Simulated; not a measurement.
# Sb2Se2Te, PBE: a self-consistent calculation at fixed positions

Program: an electronic-structure code (development build), plane waves with its own PAW datasets. The cell is a known structure type with other elements put in, then strained and with its atoms displaced. It was generated, and needn't be a real material.

## Input

Lengths are in Å, energies in eV and positions fractional. Keys for the starting density, mixing and convergence are left out.

```yaml
crystal:
  lattice:
    - [2.087353, 3.618705, -0.008246]
    - [-2.059393, 3.602562, -0.011229]
    - [-0.002213, -2.43388, 9.922871]
  atoms:
    - { symbol: Sb, position: [0.373935, 0.404875, 0.185681] }
    - { symbol: Sb, position: [0.616574, 0.629814, 0.820696] }
    - { symbol: Se, position: [0.833945, 0.810181, 0.346883] }
    - { symbol: Se, position: [0.220619, 0.166406, 0.645798] }
    - { symbol: Te, position: [0.995287, 0.981691, 0.994316] }
kpoints:
  mp_grid: { grid: [5, 5, 2], shift: [0.5, 0.0, 0.0] }
magnetization:
  spin_polarized: false
scf:
  occupations: { method: fermi_dirac }
  lower_state_search: "off"
hamiltonian:
  pseudopotentials: { kind: paw }
  xc: pbe
basis:
  ecutwfc: 420
```

## Result

- Free energy: -30887.3060 eV per cell, -6177.4612 eV per atom (its zero depends on the PAW datasets)
- Energy extrapolated to zero smearing: -30887.2974 eV per cell
- Valence electrons: 78
- k-points at the start of the run: 26
- Spin: not polarised

Electrons near each atom are the smooth valence density's integral over a sphere (radii in Å: Sb 1.40, Se 1.40, Te 1.40). The spheres may overlap, only waves up to 11 Å⁻¹ are summed, and the values aren't ionic charges.

| Atom | Electrons |
|---|---|
| Sb 1 | 12.93 |
| Sb 2 | 12.95 |
| Se 3 | 14.84 |
| Se 4 | 14.79 |
| Te 5 | 14.21 |

Long-wave Fourier components of the smooth valence density, as the integral over the cell of the density times exp(-iG·r), in electrons:

| h k l | d, Å | Re | Im |
|---|---|---|---|
| 0 0 1 | 9.916 | 8.46 | -0.09 |
| 0 0 2 | 4.958 | -11.2 | 1.12 |
| 1 1 -1 | 3.587 | -10.8 | 2.69 |
| 1 0 0 | 3.581 | 4.52 | -1.51 |
| 0 1 0 | 3.557 | 5.97 | 3.63 |
| 1 0 -1 | 3.507 | -5.38 | 4.68 |
| 1 1 0 | 3.504 | -3.83 | 2.98 |
| 0 1 -1 | 3.487 | -7.39 | -0.84 |
| 0 0 3 | 3.305 | 13.8 | 3.68 |
| 1 1 -2 | 3.255 | 15.0 | -1.60 |
| 1 0 1 | 3.244 | 5.09 | -1.39 |
| 0 1 1 | 3.224 | 3.76 | 4.67 |
| 1 0 -2 | 3.087 | 44.5 | -2.95 |
| 1 1 1 | 3.079 | 48.2 | -1.58 |

This state isn't known to be the ground state.
